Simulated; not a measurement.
# Al2HgIn4, a composed functional +U: a self-consistent calculation at fixed positions

Program: an electronic-structure code (development build), plane waves with its own PAW datasets. The cell is a known structure type with other elements put in, then strained and with its atoms displaced. It was generated, and needn't be a real material.

## Input

Lengths are in Å, energies in eV and positions fractional. Keys for the starting density, mixing and convergence are left out.

```yaml
crystal:
  lattice:
    - [-0.08155, 6.037337, -0.074734]
    - [5.812067, -0.08155, 0.017159]
    - [2.849219, 3.047752, -5.625234]
  atoms:
    - { symbol: Al, position: [0.497934, 0.495182, 0.996525] }
    - { symbol: Hg, position: [0.998403, 0.994821, 0.002531] }
    - { symbol: Al, position: [0.742805, 0.241314, 0.508207] }
    - { symbol: In, position: [0.39495, 0.413117, 0.729545] }
    - { symbol: In, position: [0.588051, 0.129401, 0.271764] }
    - { symbol: In, position: [0.882847, 0.857761, 0.72111] }
    - { symbol: In, position: [0.144737, 0.600578, 0.267612] }
kpoints:
  mp_grid: { grid: [4, 4, 3], shift: [0.5, 0.5, 0.0] }
magnetization:
  spin_polarized: false
scf:
  occupations: { method: fermi_dirac, width: 0.011 }
  lower_state_search: "off"
hamiltonian:
  pseudopotentials: { kind: paw }
  xc: { exchange: b88, correlation: vwn5 }
  hubbard:
    projectors: all-electron-ortho-atomic
    sites: [{ species: In, l: d, u_eff: 2.93 }]
basis:
  ecutwfc: 420
```

## Result

- Free energy: -37747.6305 eV per cell, -5392.5186 eV per atom (its zero depends on the PAW datasets)
- Energy extrapolated to zero smearing: -37747.6297 eV per cell
- Valence electrons: 78
- k-points at the start of the run: 24
- Spin: not polarised

Electrons near each atom are the smooth valence density's integral over a sphere (radii in Å: Al 1.40, Hg 1.40, In 1.40). The spheres may overlap, only waves up to 11 Å⁻¹ are summed, and the values aren't ionic charges.

| Atom | Electrons |
|---|---|
| Al 1 | 2.45 |
| Hg 2 | 18.73 |
| Al 3 | 2.31 |
| In 4 | 11.65 |
| In 5 | 11.61 |
| In 6 | 11.61 |
| In 7 | 11.62 |

Eigenvalues of the Hubbard occupation matrices (for one spin):

- In 4 4d: 1.00 1.00 1.00 1.00 1.00
- In 5 4d: 1.00 1.00 1.00 1.00 1.00
- In 6 4d: 1.00 1.00 1.00 1.00 1.00
- In 7 4d: 1.00 1.00 1.00 1.00 1.00

Long-wave Fourier components of the smooth valence density, as its integral over the cell times exp(-iG·r), in electrons:

| h k l | d, Å | Re | Im |
|---|---|---|---|
| 0 0 1 | 5.595 | 11.2 | -0.23 |
| 1 0 1 | 5.367 | 11.9 | -0.41 |
| 1 0 0 | 5.257 | 12.0 | -0.21 |
| 0 1 0 | 5.168 | 11.4 | 0.02 |
| 0 1 1 | 5.146 | 10.9 | 0.41 |
| 1 -1 0 | 4.244 | 16.1 | -0.61 |
| 1 1 1 | 4.129 | 15.9 | 0.27 |
| 1 -1 1 | 3.417 | 15.4 | 32.1 |
| 1 -1 -1 | 3.347 | 14.1 | -31.9 |
| 1 1 2 | 3.344 | 15.5 | -31.9 |
| 1 1 0 | 3.302 | 15.5 | 32.7 |
| 1 0 2 | 3.208 | 15.8 | 1.00 |
| 0 1 -1 | 3.147 | 15.2 | 1.89 |
| 1 0 -1 | 3.138 | 15.0 | -1.99 |

This state isn't known to be the ground state.
